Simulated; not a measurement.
# Ca4C6Sc2H2, PBE: a self-consistent calculation at fixed positions

Program: an electronic-structure code (development build), plane waves with its own PAW datasets. The cell is a slab in vacuum. It was generated, and needn't be a real material.

## Input

Lengths are in Å, energies in eV and positions fractional. Keys for the starting density, mixing and convergence are left out.

```yaml
crystal:
  lattice:
    - [6.889937, 0.0, 0.0]
    - [0.078445, 3.83504, 0.0]
    - [0.0, 0.0, 14.557621]
  atoms:
    - { symbol: Ca, position: [0.637343, 0.49867, 0.342318] }
    - { symbol: Ca, position: [0.15453, 0.524946, 0.392293] }
    - { symbol: Ca, position: [0.285004, 0.516396, 0.17741] }
    - { symbol: Ca, position: [0.819583, 0.498876, 0.113214] }
    - { symbol: C, position: [0.129332, 0.002322, 0.085913] }
    - { symbol: C, position: [0.613147, 0.002699, 0.193242] }
    - { symbol: C, position: [0.823831, 0.046151, 0.407709] }
    - { symbol: C, position: [0.315684, 0.025803, 0.319861] }
    - { symbol: C, position: [0.489605, 0.022552, 0.248423] }
    - { symbol: C, position: [0.9882, 0.030805, 0.038473] }
    - { symbol: Sc, position: [0.971433, 0.038324, 0.255394] }
    - { symbol: Sc, position: [0.492487, 0.98958, 0.032281] }
    - { symbol: H, position: [0.967394, 0.526615, 0.257733] }
    - { symbol: H, position: [0.477773, 0.500095, 0.027503] }
kpoints:
  mp_grid: { grid: [3, 5, 1], shift: [0.0, 0.5, 0.0] }
magnetization:
  spin_polarized: false
scf:
  occupations: { method: fermi_dirac }
  lower_state_search: "off"
hamiltonian:
  pseudopotentials: { kind: paw }
  xc: pbe
basis:
  ecutwfc: 420
```

## Result

- Free energy: -13069.6002 eV per cell, -933.5429 eV per atom (its zero depends on the PAW datasets)
- Energy extrapolated to zero smearing: -13069.4620 eV per cell
- Valence electrons: 88
- k-points at the start of the run: 8
- Spin: not polarised

Electrons near each atom are the smooth valence density's integral over a sphere (radii in Å: Ca 1.40, C 1.06, Sc 1.40, H 0.66). The spheres may overlap, only waves up to 11 Å⁻¹ are summed, and the values aren't ionic charges.

| Atom | Electrons |
|---|---|
| Ca 1 | 8.63 |
| Ca 2 | 8.56 |
| Ca 3 | 8.66 |
| Ca 4 | 8.66 |
| C 5 | 4.43 |
| C 6 | 4.53 |
| C 7 | 3.33 |
| C 8 | 3.74 |
| C 9 | 4.68 |
| C 10 | 4.33 |
| Sc 11 | 9.84 |
| Sc 12 | 9.58 |
| H 13 | 0.72 |
| H 14 | 0.70 |

Long-wave Fourier components of the smooth valence density, as its integral over the cell times exp(-iG·r), in electrons:

| h k l | d, Å | Re | Im |
|---|---|---|---|
| 0 0 1 | 14.558 | 13.3 | -59.4 |
| 0 0 2 | 7.279 | -8.87 | -3.53 |
| 1 0 0 | 6.888 | 1.11 | 0.17 |
| 1 0 1 | 6.227 | -5.63 | -2.13 |
| 1 0 -1 | 6.227 | -5.22 | 3.50 |
| 1 0 2 | 5.003 | -2.61 | 1.79 |
| 1 0 -2 | 5.003 | -3.48 | -0.12 |
| 0 0 3 | 4.853 | 11.6 | -12.3 |
| 1 0 3 | 3.967 | -4.39 | 0.12 |
| 1 0 -3 | 3.967 | -6.77 | 3.42 |
| 0 1 0 | 3.835 | 3.91 | -2.04 |
| 0 1 1 | 3.708 | 7.36 | 0.49 |
| 0 1 -1 | 3.708 | 11.1 | 0.25 |
| 0 0 4 | 3.639 | -3.99 | -7.42 |

This state isn't known to be the ground state.
